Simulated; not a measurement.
# Cu2Ir4S8, PBE +U: a self-consistent calculation at fixed positions

Program: an electronic-structure code (development build), plane waves with its own PAW datasets. The cell is strained, with displaced atoms. It was generated, and needn't be a real material.

## Input

Lengths are in Å, energies in eV and positions fractional. Keys for the starting density, mixing and convergence are left out.

```yaml
crystal:
  lattice:
    - [0.210607, 6.590659, -0.055952]
    - [6.774441, 0.210607, -0.03665]
    - [3.519288, 3.441493, -5.04786]
  atoms:
    - { symbol: Cu, position: [0.953936, 0.008755, 0.018741], spin: 1.0 }
    - { symbol: Cu, position: [0.72994, 0.224862, 0.482964], spin: 1.0 }
    - { symbol: Ir, position: [0.906926, 0.604652, 0.753109], spin: 1.0 }
    - { symbol: Ir, position: [0.365706, 0.63867, 0.224337], spin: 1.0 }
    - { symbol: Ir, position: [0.358659, 0.623942, 0.719749], spin: 1.0 }
    - { symbol: Ir, position: [0.367833, 0.10797, 0.304029], spin: 1.0 }
    - { symbol: S, position: [0.618699, 0.398982, 0.213215] }
    - { symbol: S, position: [0.115321, 0.380983, 0.779732] }
    - { symbol: S, position: [0.14506, 0.418357, 0.174561] }
    - { symbol: S, position: [0.131147, 0.835147, 0.757368] }
    - { symbol: S, position: [0.14356, 0.902117, 0.255932] }
    - { symbol: S, position: [0.601333, 0.319244, 0.754703] }
    - { symbol: S, position: [0.552593, 0.822175, 0.309474] }
    - { symbol: S, position: [0.615084, 0.830566, 0.835176] }
kpoints:
  mp_grid: { grid: [4, 3, 4], shift: [0.5, 0.5, 0.5] }
magnetization:
  spin_polarized: true
scf:
  occupations: { method: fermi_dirac, width: 0.0107 }
hamiltonian:
  pseudopotentials: { kind: paw }
  xc: pbe
  hubbard:
    sites: [{ species: Cu, l: d, u_eff: 6.62 }]
    projectors: all-electron-ortho-atomic
basis:
  ecutwfc: 420
```

## Result

- Free energy: -68202.3915 eV per cell, -4871.5994 eV per atom (its zero depends on the PAW datasets)
- Energy extrapolated to zero smearing: -68202.3903 eV per cell
- Valence electrons: 154
- k-points at the start of the run: 24
- Spin: collinear, with every site's spin moment under 0.01 μB

Electrons near each atom are the smooth valence density's integral over a sphere (radii in Å: Cu 1.40, Ir 1.40, S 1.32). The spheres may overlap, only waves up to 11 Å⁻¹ are summed, and the values aren't ionic charges.

| Atom | Electrons |
|---|---|
| Cu 1 | 18.90 |
| Cu 2 | 19.17 |
| Ir 3 | 16.65 |
| Ir 4 | 16.80 |
| Ir 5 | 17.12 |
| Ir 6 | 16.37 |
| S 7 | 5.93 |
| S 8 | 6.45 |
| S 9 | 5.60 |
| S 10 | 6.18 |
| S 11 | 5.64 |
| S 12 | 5.40 |
| S 13 | 6.24 |
| S 14 | 6.04 |

Long-wave Fourier components of the smooth valence density, as its integral over the cell times exp(-iG·r), in electrons:

| h k l | d, Å | Re | Im |
|---|---|---|---|
| 0 1 1 | 5.629 | -8.55 | -7.21 |
| 0 1 0 | 5.577 | -2.22 | 5.08 |
| 1 0 1 | 5.538 | 6.71 | 12.9 |
| 1 0 0 | 5.457 | -4.43 | -5.38 |
| 0 0 1 | 5.001 | -0.09 | -2.90 |
| 1 1 1 | 4.872 | -6.92 | -5.60 |
| 1 -1 0 | 4.575 | -10.9 | 6.81 |
| 1 1 2 | 3.524 | 28.7 | -11.6 |
| 1 1 0 | 3.457 | 30.7 | 6.66 |
| 1 -1 1 | 3.383 | 30.5 | 5.82 |
| 0 2 1 | 3.382 | 29.3 | 5.85 |
| 1 -1 -1 | 3.368 | 29.3 | 13.1 |
| 2 0 1 | 3.290 | 29.2 | 9.32 |
| 0 1 2 | 3.002 | 38.9 | -19.7 |

This state isn't known to be the ground state.
